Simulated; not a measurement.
# F6YCs2Na, a composed functional: a self-consistent calculation at fixed positions

Program: an electronic-structure code (development build), plane waves with its own PAW datasets. The cell is strained, with displaced atoms. It was generated, and needn't be a real material.

## Input

Lengths are in Å, energies in eV and positions fractional. Keys for the starting density, mixing and convergence are left out.

```yaml
crystal:
  lattice:
    - [-0.063732, 4.680318, 4.790105]
    - [4.624529, -0.093602, 4.819975]
    - [4.485027, 4.570686, 0.0459]
  atoms:
    - { symbol: F, position: [0.749316, 0.240208, 0.23551] }
    - { symbol: F, position: [0.263218, 0.713112, 0.265815] }
    - { symbol: F, position: [0.230115, 0.782675, 0.747045] }
    - { symbol: F, position: [0.729157, 0.262703, 0.754171] }
    - { symbol: F, position: [0.280304, 0.261112, 0.72578] }
    - { symbol: F, position: [0.774567, 0.752966, 0.246824] }
    - { symbol: "Y", position: [0.009359, 0.020909, 0.96362] }
    - { symbol: Cs, position: [0.254791, 0.243053, 0.275617] }
    - { symbol: Cs, position: [0.730452, 0.775333, 0.748565] }
    - { symbol: Na, position: [0.528645, 0.512581, 0.462366] }
kpoints:
  mp_grid: { grid: [4, 3, 4], shift: [0.5, 0.0, 0.5] }
magnetization:
  spin_polarized: false
scf:
  occupations: { method: fermi_dirac }
  lower_state_search: "off"
hamiltonian:
  pseudopotentials: { kind: paw }
  xc:
    exchange: { pbe: { weight: 1.0, kappa: 0.792, mu: 0.121 } }
    correlation: pbe
basis:
  ecutwfc: 420
```

## Result

- Free energy: -21211.6614 eV per cell, -2121.1661 eV per atom (its zero depends on the PAW datasets)
- Energy extrapolated to zero smearing: -21211.6614 eV per cell
- Valence electrons: 80
- k-points at the start of the run: 24
- Spin: not polarised

Electrons near each atom are the smooth valence density's integral over a sphere (radii in Å: F 0.96, Y 1.40, Cs 1.40, Na 1.40). The spheres may overlap, only waves up to 11 Å⁻¹ are summed, and the values aren't ionic charges.

| Atom | Electrons |
|---|---|
| F 1 | 6.68 |
| F 2 | 6.65 |
| F 3 | 6.70 |
| F 4 | 6.66 |
| F 5 | 6.65 |
| F 6 | 6.66 |
| Y 7 | 8.79 |
| Cs 8 | 6.69 |
| Cs 9 | 6.68 |
| Na 10 | 8.39 |

Long-wave Fourier components of the smooth valence density, as its integral over the cell times exp(-iG·r), in electrons:

| h k l | d, Å | Re | Im |
|---|---|---|---|
| 0 1 0 | 5.505 | 0.78 | -0.76 |
| 1 0 0 | 5.458 | -1.50 | 0.94 |
| 1 1 1 | 5.355 | 2.80 | 0.39 |
| 0 0 1 | 5.286 | -1.78 | -0.05 |
| 1 1 0 | 4.782 | 16.9 | 0.78 |
| 1 0 1 | 4.669 | 17.1 | 2.96 |
| 0 1 1 | 4.583 | 17.3 | 4.29 |
| 2 1 1 | 3.347 | 8.67 | 2.32 |
| 1 -1 0 | 3.345 | 8.81 | -2.00 |
| 1 2 1 | 3.336 | 8.52 | 1.35 |
| 0 1 -1 | 3.334 | 7.76 | -5.63 |
| 1 0 -1 | 3.282 | 7.63 | 0.31 |
| 1 1 2 | 3.201 | 7.39 | 0.48 |
| 1 2 0 | 2.888 | -1.36 | -0.13 |

This state isn't known to be the ground state.
